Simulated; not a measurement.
# Bi2Se2Ag, r2SCAN: a self-consistent calculation at fixed positions

Program: an electronic-structure code (development build), plane waves with its own PAW datasets. The cell is a known structure type with other elements put in, at an estimated volume. It was generated, and needn't be a real material.

## Input

Lengths are in Å, energies in eV and positions fractional. Keys for the starting density, mixing and convergence are left out.

```yaml
crystal:
  lattice:
    - [4.050601, 0.0, 0.0]
    - [-2.025301, 3.507929, 0.0]
    - [-2.025301, 1.16931, 9.40492]
  atoms:
    - { symbol: Bi, position: [0.39806, 0.60194, 0.19418] }
    - { symbol: Bi, position: [0.60194, 0.39806, 0.80582] }
    - { symbol: Se, position: [0.2116, 0.7884, 0.6348] }
    - { symbol: Se, position: [0.7884, 0.2116, 0.3652] }
    - { symbol: Ag, position: [0.0, 0.0, 0.0] }
kpoints:
  mp_grid: { grid: [5, 5, 2], shift: [0.5, 0.5, 0.5] }
magnetization:
  spin_polarized: false
scf:
  occupations: { method: gaussian, width: 0.2994 }
  lower_state_search: "off"
hamiltonian:
  pseudopotentials: { kind: paw }
  xc: r2scan
basis:
  ecutwfc: 500
```

## Result

- Free energy: -43382.0880 eV per cell, -8676.4176 eV per atom (its zero depends on the PAW datasets)
- Energy extrapolated to zero smearing: -43382.0401 eV per cell
- Valence electrons: 81
- k-points at the start of the run: 15
- Spin: not polarised

Electrons near each atom are the smooth valence density's integral over a sphere (radii in Å: Bi 1.40, Se 1.40, Ag 1.40). The spheres may overlap, only waves up to 11 Å⁻¹ are summed, and the values aren't ionic charges.

| Atom | Electrons |
|---|---|
| Bi 1 | 12.75 |
| Bi 2 | 12.75 |
| Se 3 | 14.87 |
| Se 4 | 14.87 |
| Ag 5 | 18.15 |

Long-wave Fourier components of the smooth valence density, as its integral over the cell times exp(-iG·r), in electrons:

| h k l | d, Å | Re | Im |
|---|---|---|---|
| 0 0 1 | 9.405 | 7.35 | 0.00 |
| 0 0 2 | 4.702 | -4.36 | 0.00 |
| 1 0 0 | 3.481 | 5.08 | 0.00 |
| 1 -1 -1 | 3.481 | 5.08 | 0.00 |
| 0 1 0 | 3.481 | 5.08 | 0.00 |
| 1 0 -1 | 3.404 | -2.00 | 0.00 |
| 1 -1 0 | 3.404 | -2.00 | 0.00 |
| 0 1 1 | 3.404 | -2.00 | 0.00 |
| 1 -1 -2 | 3.141 | 12.1 | 0.00 |
| 1 0 1 | 3.141 | 12.0 | 0.00 |
| 0 1 -1 | 3.141 | 12.0 | 0.00 |
| 0 0 3 | 3.135 | 17.1 | 0.00 |
| 1 0 -2 | 2.979 | 48.4 | 0.00 |
| 1 -1 1 | 2.979 | 48.3 | 0.00 |

This state isn't known to be the ground state.
